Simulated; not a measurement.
# Cl6Ni2, PBE with spin-orbit coupling: a self-consistent calculation at fixed positions

Program: an electronic-structure code (development build), plane waves with its own PAW datasets. The cell is a known structure type with other elements put in, then strained and with its atoms displaced. It was generated, and needn't be a real material.

## Input

Lengths are in Å, energies in eV and positions fractional. Keys for the starting density, mixing and convergence are left out.

```yaml
crystal:
  lattice:
    - [2.857244, 5.186401, -0.009907]
    - [3.085714, -5.318381, -0.023775]
    - [2.01296, -0.051655, -5.715255]
  atoms:
    - { symbol: Cl, position: [0.222247, 0.211876, 0.778109] }
    - { symbol: Cl, position: [0.825595, 0.824014, 0.235494] }
    - { symbol: Cl, position: [0.410848, 0.081422, 0.190899] }
    - { symbol: Cl, position: [0.941013, 0.550021, 0.773433] }
    - { symbol: Cl, position: [0.565421, 0.957603, 0.758655] }
    - { symbol: Cl, position: [0.033597, 0.382849, 0.225022] }
    - { symbol: Ni, position: [0.116533, 0.805174, 0.004948], spin: 2, spin_axis: [0.11084, 0.98458, 0.13532] }
    - { symbol: Ni, position: [0.835015, 0.152215, 0.999032], spin: 2, spin_axis: [0.11084, 0.98458, 0.13532] }
kpoints:
  mp_grid: { grid: [4, 4, 3], shift: [0.5, 0.0, 0.5] }
magnetization:
  noncollinear: true
  spin_orbit: true
scf:
  occupations: { method: methfessel_paxton, width: 0.0836 }
hamiltonian:
  pseudopotentials: { kind: paw_fr }
  xc: pbe
basis:
  ecutwfc: 420
```

## Result

- Free energy: -18160.1192 eV per cell, -2270.0149 eV per atom (its zero depends on the PAW datasets)
- Energy extrapolated to zero smearing: -18160.1202 eV per cell
- Valence electrons: 78
- k-points at the start of the run: 48
- Spin: spinor wavefunctions
- Total spin moment of the cell: about (-0.4, 1.8, -0.8) μB

Electrons near each atom are the smooth valence density's integral over a sphere (radii in Å: Cl 1.28, Ni 1.38). The spheres may overlap, only waves up to 11 Å⁻¹ are summed, and the values aren't ionic charges. The spin moments are the program's own, under a smooth weight round each atom that overlaps its neighbours', so an atom can show some of a neighbour's spin and they needn't add up to the total.

| Atom | Electrons | Spin moment (x, y, z), μB |
|---|---|---|
| Cl 1 | 6.18 | -0.03, 0.12, -0.06 |
| Cl 2 | 6.29 | -0.01, 0.07, -0.03 |
| Cl 3 | 6.15 | -0.01, 0.07, -0.03 |
| Cl 4 | 6.20 | -0.01, 0.06, -0.03 |
| Cl 5 | 6.14 | -0.01, 0.05, -0.03 |
| Cl 6 | 6.20 | -0.02, 0.07, -0.04 |
| Ni 7 | 17.77 | -0.19, 0.87, -0.40 |
| Ni 8 | 17.86 | -0.07, 0.36, -0.18 |

Long-wave Fourier components of the smooth valence density, as its integral over the cell times exp(-iG·r), in electrons:

| h k l | d, Å | Re | Im |
|---|---|---|---|
| 0 0 1 | 5.704 | 38.3 | -0.04 |
| 1 -1 0 | 5.248 | -16.0 | -1.04 |
| 0 1 0 | 5.020 | 19.0 | -1.69 |
| 1 0 0 | 4.854 | 23.8 | 2.58 |
| 0 1 1 | 4.509 | 16.5 | -1.14 |
| 1 0 1 | 4.380 | 20.8 | -0.85 |
| 1 -1 -1 | 3.867 | -12.0 | 0.83 |
| 1 -1 1 | 3.858 | -12.7 | -3.69 |
| 0 1 -1 | 3.303 | 12.5 | 1.71 |
| 1 0 -1 | 3.257 | 16.3 | 3.75 |
| 1 -2 0 | 3.022 | -24.6 | 2.08 |
| 1 1 1 | 2.931 | 23.9 | 5.07 |
| 2 -1 0 | 2.913 | -24.8 | -4.18 |
| 1 -2 -1 | 2.900 | -8.08 | 2.04 |

This state isn't known to be the ground state.
